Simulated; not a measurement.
# F6Cr, PBE: a self-consistent calculation at fixed positions

Program: an electronic-structure code (development build), plane waves with its own PAW datasets. The cell is a crystal's, with a point defect. It was generated, and needn't be a real material.

## Input

Lengths are in Å, energies in eV and positions fractional. Keys for the starting density, mixing and convergence are left out.

```yaml
crystal:
  lattice:
    - [-0.02133, 4.265874, 4.282736]
    - [4.409689, -0.103054, 4.36446]
    - [4.318362, 4.256271, -0.011726]
  atoms:
    - { symbol: F, position: [0.794896, 0.213731, 0.211387] }
    - { symbol: F, position: [0.203899, 0.794889, 0.19566] }
    - { symbol: F, position: [0.218327, 0.788567, 0.778368] }
    - { symbol: F, position: [0.795744, 0.21109, 0.786335] }
    - { symbol: F, position: [0.205178, 0.216776, 0.783128] }
    - { symbol: F, position: [0.783241, 0.780178, 0.209824] }
    - { symbol: Cr, position: [0.00727, 0.003608, 0.995052] }
kpoints:
  mp_grid: { grid: [4, 4, 4], shift: [0.5, 0.0, 0.5] }
magnetization:
  spin_polarized: false
scf:
  occupations: { method: gaussian, width: 0.0393 }
  lower_state_search: "off"
hamiltonian:
  pseudopotentials: { kind: paw }
  xc: pbe
basis:
  ecutwfc: 420
```

## Result

- Free energy: -8224.8025 eV per cell, -1174.9718 eV per atom (its zero depends on the PAW datasets)
- Energy extrapolated to zero smearing: -8224.8025 eV per cell
- Valence electrons: 56
- k-points at the start of the run: 32
- Spin: not polarised

Electrons near each atom are the smooth valence density's integral over a sphere (radii in Å: F 0.96, Cr 1.40). The spheres may overlap, only waves up to 11 Å⁻¹ are summed, and the values aren't ionic charges.

| Atom | Electrons |
|---|---|
| F 1 | 6.55 |
| F 2 | 6.62 |
| F 3 | 6.55 |
| F 4 | 6.58 |
| F 5 | 6.59 |
| F 6 | 6.53 |
| Cr 7 | 15.19 |

Long-wave Fourier components of the smooth valence density, as its integral over the cell times exp(-iG·r), in electrons:

| h k l | d, Å | Re | Im |
|---|---|---|---|
| 0 1 0 | 5.116 | 20.3 | -0.30 |
| 1 0 0 | 4.989 | 21.1 | -0.46 |
| 0 0 1 | 4.976 | 20.5 | 0.71 |
| 1 1 1 | 4.956 | 20.5 | -0.04 |
| 0 1 1 | 4.373 | 24.4 | 0.68 |
| 1 1 0 | 4.328 | 24.3 | -2.06 |
| 1 0 1 | 4.311 | 25.1 | -0.13 |
| 1 -1 0 | 3.110 | 1.11 | 0.23 |
| 1 2 1 | 3.101 | 0.19 | -0.87 |
| 0 1 -1 | 3.087 | 0.87 | -0.10 |
| 1 0 -1 | 3.053 | 0.51 | -0.72 |
| 1 1 2 | 3.031 | 1.06 | -0.08 |
| 2 1 1 | 3.022 | 1.30 | -2.74 |
| 0 2 1 | 2.667 | 6.08 | -0.12 |

This state isn't known to be the ground state.
